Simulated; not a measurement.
# ZnBr2, PBE: a self-consistent calculation at fixed positions

Program: an electronic-structure code (development build), plane waves with its own PAW datasets. The cell is a known structure type with other elements put in, then strained and with its atoms displaced. It was generated, and needn't be a real material.

## Input

Lengths are in Å, energies in eV and positions fractional. Keys for the starting density, mixing and convergence are left out.

```yaml
crystal:
  lattice:
    - [1.820474, 3.190568, 0.028598]
    - [-1.857112, 3.211721, 0.021148]
    - [0.012448, 0.047986, 6.185011]
  atoms:
    - { symbol: Zn, position: [0.023153, 0.003432, 0.978457] }
    - { symbol: Br, position: [0.358038, 0.327833, 0.263273] }
    - { symbol: Br, position: [0.592456, 0.693217, 0.746246] }
kpoints:
  mp_grid: { grid: [6, 6, 3], shift: [0.0, 0.0, 0.5] }
magnetization:
  spin_polarized: false
scf:
  occupations: { method: fermi_dirac }
  lower_state_search: "off"
hamiltonian:
  pseudopotentials: { kind: paw }
  xc: pbe
basis:
  ecutwfc: 420
```

## Result

- Free energy: -8887.4742 eV per cell, -2962.4914 eV per atom (its zero depends on the PAW datasets)
- Energy extrapolated to zero smearing: -8887.4742 eV per cell
- Valence electrons: 26
- k-points at the start of the run: 56
- Spin: not polarised

Electrons near each atom are the smooth valence density's integral over a sphere (radii in Å: Zn 1.40, Br 1.40). The spheres may overlap, only waves up to 11 Å⁻¹ are summed, and the values aren't ionic charges.

| Atom | Electrons |
|---|---|
| Zn 1 | 11.13 |
| Br 2 | 6.04 |
| Br 3 | 6.16 |

Long-wave Fourier components of the smooth valence density, as its integral over the cell times exp(-iG·r), in electrons:

| h k l | d, Å | Re | Im |
|---|---|---|---|
| 0 0 1 | 6.184 | 10.0 | 1.39 |
| 0 1 0 | 3.205 | 6.04 | -0.01 |
| 1 1 0 | 3.201 | 6.59 | -1.62 |
| 1 0 0 | 3.173 | 3.87 | -2.00 |
| 0 0 2 | 3.092 | 2.18 | 2.66 |
| 1 1 1 | 2.861 | 13.1 | 0.04 |
| 0 1 1 | 2.850 | 3.49 | 1.38 |
| 0 1 -1 | 2.841 | 12.8 | -1.45 |
| 1 0 1 | 2.836 | 4.88 | -0.52 |
| 1 1 -1 | 2.825 | 3.02 | -3.01 |
| 1 0 -1 | 2.810 | 11.2 | -1.59 |
| 1 1 2 | 2.241 | 7.57 | 0.77 |
| 0 1 2 | 2.230 | 7.96 | 1.57 |
| 1 0 2 | 2.227 | 8.92 | 1.06 |

This state isn't known to be the ground state.
